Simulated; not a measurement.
# O6W2, PBE with spin-orbit coupling: a self-consistent calculation at fixed positions

Program: an electronic-structure code (development build), plane waves with its own PAW datasets. The cell is strained, with displaced atoms. It was generated, and needn't be a real material.

## Input

Lengths are in Å, energies in eV and positions fractional. Keys for the starting density, mixing and convergence are left out.

```yaml
crystal:
  lattice:
    - [5.59643954, -0.03586099, -0.05746478]
    - [-0.03586099, 5.60737179, -0.01317506]
    - [-0.03871997, -0.0088774, 3.79086875]
  atoms:
    - { symbol: O, position: [0.25118502, 0.24234792, 0.48777716] }
    - { symbol: O, position: [0.75153373, 0.75583137, 0.52000166] }
    - { symbol: W, position: [0.24890534, 0.25299961, 0.93514812], spin: 1, spin_axis: [-0.01021, -0.00234, 0.99995] }
    - { symbol: W, position: [0.76104436, 0.75251367, 0.07085089], spin: 1, spin_axis: [-0.01021, -0.00234, 0.99995] }
    - { symbol: O, position: [0.00107313, 0.00224209, 0.0089869] }
    - { symbol: O, position: [0.49722992, 0.99703608, 0.0018481] }
    - { symbol: O, position: [0.49780381, 0.49849146, 0.99479768] }
    - { symbol: O, position: [0.99457078, 0.50269923, 0.9955157] }
kpoints:
  mp_grid: { grid: [3, 3, 5], shift: [0.5, 0.0, 0.5] }
magnetization:
  noncollinear: true
  spin_orbit: true
scf:
  occupations: { method: fermi_dirac }
hamiltonian:
  pseudopotentials: { kind: paw_fr }
  xc: pbe
basis:
  ecutwfc: 420
```

## Result

- Free energy: -24224.8308 eV per cell, -3028.1039 eV per atom (its zero depends on the PAW datasets)
- Energy extrapolated to zero smearing: -24224.8294 eV per cell
- Valence electrons: 64
- k-points at the start of the run: 45
- Spin: spinor wavefunctions, with every site's spin moment under 0.01 μB

Electrons near each atom are the smooth valence density's integral over a sphere (radii in Å: O 0.95, W 1.40). The spheres may overlap, only waves up to 11 Å⁻¹ are summed, and the values aren't ionic charges.

| Atom | Electrons |
|---|---|
| O 1 | 5.89 |
| O 2 | 5.88 |
| W 3 | 13.30 |
| W 4 | 13.29 |
| O 5 | 5.72 |
| O 6 | 5.65 |
| O 7 | 5.68 |
| O 8 | 5.69 |

Long-wave Fourier components of the smooth valence density, as its integral over the cell times exp(-iG·r), in electrons:

| h k l | d, Å | Re | Im |
|---|---|---|---|
| 0 1 0 | 5.607 | 0.45 | 0.07 |
| 1 0 0 | 5.595 | 0.80 | -0.05 |
| 1 -1 0 | 3.986 | 28.2 | -0.61 |
| 1 1 0 | 3.935 | -28.0 | 0.67 |
| 0 0 1 | 3.790 | 26.0 | -0.09 |
| 1 0 -1 | 3.168 | -4.83 | 0.30 |
| 0 1 -1 | 3.147 | -5.71 | 0.65 |
| 0 1 1 | 3.133 | 4.87 | -0.74 |
| 1 0 1 | 3.108 | 5.72 | -0.55 |
| 0 2 0 | 2.804 | -4.51 | 0.34 |
| 2 0 0 | 2.798 | -4.48 | 1.51 |
| 1 -1 -1 | 2.762 | 3.51 | -0.04 |
| 1 1 -1 | 2.755 | -3.40 | 0.52 |
| 1 -1 1 | 2.732 | 2.98 | -0.39 |

This state isn't known to be the ground state.
